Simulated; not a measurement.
# LiF, r2SCAN: a self-consistent calculation at fixed positions

Program: an electronic-structure code (development build), plane waves with its own PAW datasets. The cell matches entry 1010990 of the Crystallography Open Database, at 1.045 times its volume per atom.

## Input

Lengths are in Å, energies in eV and positions fractional. Keys for the starting density, mixing and convergence are left out.

```yaml
crystal:
  lattice:
    - [0.0, 2.04381498, 2.04381498]
    - [2.04381498, 0.0, 2.04381498]
    - [2.04381498, 2.04381498, 0.0]
  atoms:
    - { symbol: Li, position: [0.0, 0.0, 0.0] }
    - { symbol: F, position: [0.5, 0.5, 0.5] }
kpoints:
  mp_grid: { grid: [7, 7, 7], shift: [0.0, 0.0, 0.0] }
magnetization:
  spin_polarized: false
scf:
  occupations: { method: fermi_dirac }
  lower_state_search: "off"
hamiltonian:
  pseudopotentials: { kind: paw }
  xc: r2scan
basis:
  ecutwfc: 500
```

## Result

- Free energy: -1018.3129 eV per cell, -509.1564 eV per atom (its zero depends on the PAW datasets)
- Energy extrapolated to zero smearing: -1018.3129 eV per cell
- Valence electrons: 10
- k-points at the start of the run: 20
- Spin: not polarised

Electrons near each atom are the smooth valence density's integral over a sphere (radii in Å: Li 1.40, F 0.96). The spheres may overlap, only waves up to 11 Å⁻¹ are summed, and the values aren't ionic charges.

| Atom | Electrons |
|---|---|
| Li 1 | 3.41 |
| F 2 | 6.77 |

Long-wave Fourier components of the smooth valence density, as its integral over the cell times exp(-iG·r), in electrons:

| h k l | d, Å | Re | Im |
|---|---|---|---|
| 0 0 1 | 2.360 | -3.08 | 0.00 |
| 0 1 0 | 2.360 | -3.08 | 0.00 |
| 1 0 0 | 2.360 | -3.08 | 0.00 |
| 1 1 1 | 2.360 | -3.08 | 0.00 |
| 0 1 1 | 2.044 | 5.64 | 0.00 |
| 1 0 1 | 2.044 | 5.64 | 0.00 |
| 1 1 0 | 2.044 | 5.64 | 0.00 |
| 1 2 1 | 1.445 | 3.66 | 0.00 |
| 2 1 1 | 1.445 | 3.66 | 0.00 |
| 0 1 -1 | 1.445 | 3.66 | 0.00 |
| 1 0 -1 | 1.445 | 3.66 | 0.00 |
| 1 1 2 | 1.445 | 3.66 | 0.00 |
| 1 -1 0 | 1.445 | 3.66 | 0.00 |
| 0 1 2 | 1.232 | -0.76 | 0.00 |

This state isn't known to be the ground state.
